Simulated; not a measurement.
# Ba3In2Cl2O5, r2SCAN: a self-consistent calculation at fixed positions

Program: an electronic-structure code (development build), plane waves with its own PAW datasets. The cell matches entry 2002522 of the Crystallography Open Database, at 0.967 times its volume per atom.

## Input

Lengths are in Å, energies in eV and positions fractional. Keys for the starting density, mixing and convergence are left out.

```yaml
crystal:
  lattice:
    - [-2.0945991, 2.0945991, 12.32707596]
    - [2.0945991, -2.0945991, 12.32707596]
    - [2.0945991, 2.0945991, -12.32707596]
  atoms:
    - { symbol: Ba, position: [0.5, 0.5, 0.0] }
    - { symbol: Ba, position: [0.3386, 0.3386, 0.0] }
    - { symbol: Ba, position: [0.6614, 0.6614, 0.0] }
    - { symbol: In, position: [0.0822, 0.0822, 0.0] }
    - { symbol: In, position: [0.9178, 0.9178, 0.0] }
    - { symbol: Cl, position: [0.2053, 0.2053, 0.0] }
    - { symbol: Cl, position: [0.7947, 0.7947, 0.0] }
    - { symbol: O, position: [0.594, 0.094, 0.5] }
    - { symbol: O, position: [0.094, 0.594, 0.5] }
    - { symbol: O, position: [0.406, 0.906, 0.5] }
    - { symbol: O, position: [0.906, 0.406, 0.5] }
    - { symbol: O, position: [0.0, 0.0, 0.0] }
kpoints:
  mp_grid: { grid: [4, 4, 6], shift: [0.5, 0.5, 0.0] }
magnetization:
  spin_polarized: false
scf:
  occupations: { method: fermi_dirac }
  lower_state_search: "off"
hamiltonian:
  pseudopotentials: { kind: paw }
  xc: r2scan
basis:
  ecutwfc: 500
```

## Result

- Free energy: -34144.0631 eV per cell, -2845.3386 eV per atom (its zero depends on the PAW datasets)
- Energy extrapolated to zero smearing: -34144.0631 eV per cell
- Valence electrons: 100
- k-points at the start of the run: 32
- Spin: not polarised

Electrons near each atom are the smooth valence density's integral over a sphere (radii in Å: Ba 1.40, In 1.40, Cl 1.28, O 0.95). The spheres may overlap, only waves up to 11 Å⁻¹ are summed, and the values aren't ionic charges.

| Atom | Electrons |
|---|---|
| Ba 1 | 7.32 |
| Ba 2 | 7.41 |
| Ba 3 | 7.41 |
| In 4 | 11.80 |
| In 5 | 11.80 |
| Cl 6 | 6.28 |
| Cl 7 | 6.28 |
| O 8 | 5.72 |
| O 9 | 5.72 |
| O 10 | 5.72 |
| O 11 | 5.72 |
| O 12 | 5.76 |

Long-wave Fourier components of the smooth valence density, as its integral over the cell times exp(-iG·r), in electrons:

| h k l | d, Å | Re | Im |
|---|---|---|---|
| 1 1 -1 | 12.327 | 17.4 | 0.00 |
| 2 2 -2 | 6.163 | -17.6 | 0.00 |
| 0 1 0 | 4.130 | 13.1 | 0.00 |
| 0 1 -1 | 4.130 | 13.1 | 0.00 |
| 1 0 0 | 4.130 | 13.1 | 0.00 |
| 1 0 -1 | 4.130 | 13.1 | 0.00 |
| 3 3 -3 | 4.109 | -15.9 | 0.00 |
| 1 2 -1 | 3.732 | 3.57 | 0.00 |
| 1 2 -2 | 3.732 | 3.57 | 0.00 |
| 2 1 -1 | 3.732 | 3.57 | 0.00 |
| 2 1 -2 | 3.732 | 3.57 | 0.00 |
| 2 3 -2 | 3.193 | -7.45 | 0.00 |
| 2 3 -3 | 3.193 | -7.45 | 0.00 |
| 3 2 -2 | 3.193 | -7.45 | 0.00 |

This state isn't known to be the ground state.
